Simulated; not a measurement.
# LaCo2B2, a composed functional: a self-consistent calculation at fixed positions

Program: an electronic-structure code (development build), plane waves with its own PAW datasets. The cell matches entry 1510997 of the Crystallography Open Database, at 1.025 times its volume per atom.

## Input

Lengths are in Å, energies in eV and positions fractional. Keys for the starting density, mixing and convergence are left out.

```yaml
crystal:
  lattice:
    - [0.0, 3.648064, 0.0]
    - [3.648064, 0.0, 0.0]
    - [1.824032, 1.824032, -5.15312]
  atoms:
    - { symbol: La, position: [0.0, 0.0, 0.0] }
    - { symbol: Co, position: [0.75, 0.25, 0.5] }
    - { symbol: Co, position: [0.25, 0.75, 0.5] }
    - { symbol: B, position: [0.375, 0.375, 0.25] }
    - { symbol: B, position: [0.625, 0.625, 0.75] }
kpoints:
  mp_grid: { grid: [4, 4, 2], shift: [0, 0, 0] }
magnetization:
  spin_polarized: false
scf:
  occupations: { method: cold, width: 0.0252 }
hamiltonian:
  pseudopotentials: { kind: paw }
  xc: { preset: r2scan0, exx: 0.4 }
basis:
  ecutwfc: 500
```

## Result

The hybrid ran on the mesh above. Its free energy and density were then corrected to a 5×5×4 mesh, by adding the change that an r2SCAN run showed between the two meshes.

- Free energy: -16828.7299 eV per cell, -3365.7460 eV per atom (its zero depends on the PAW datasets)
- Valence electrons: 51
- k-points at the start of the run: 14
- Spin: not polarised

Electrons near each atom are the smooth valence density's integral over a sphere (radii in Å: La 1.40, Co 1.39, B 1.15). The spheres may overlap, only waves up to 11 Å⁻¹ are summed, and the values aren't ionic charges.

| Atom | Electrons |
|---|---|
| La 1 | 8.25 |
| Co 2 | 17.03 |
| Co 3 | 17.03 |
| B 4 | 2.56 |
| B 5 | 2.56 |

Long-wave Fourier components of the smooth valence density, as its integral over the cell times exp(-iG·r), in electrons:

| h k l | d, Å | Re | Im |
|---|---|---|---|
| 0 0 1 | 5.153 | -23.2 | 0.00 |
| 0 1 0 | 3.439 | 2.61 | 0.00 |
| 0 1 1 | 3.439 | 2.62 | 0.00 |
| 1 0 0 | 3.439 | 2.61 | 0.00 |
| 1 0 1 | 3.439 | 2.62 | 0.00 |
| 1 1 1 | 2.580 | -18.3 | 0.00 |
| 1 -1 0 | 2.580 | -18.3 | 0.00 |
| 0 0 2 | 2.577 | 24.0 | 0.00 |
| 0 1 2 | 2.501 | 3.99 | 0.00 |
| 0 1 -1 | 2.501 | 3.99 | 0.00 |
| 1 0 2 | 2.501 | 3.99 | 0.00 |
| 1 0 -1 | 2.501 | 3.99 | 0.00 |
| 1 1 0 | 2.307 | 23.8 | 0.00 |
| 1 1 2 | 2.307 | 23.8 | 0.00 |

This state isn't known to be the ground state.
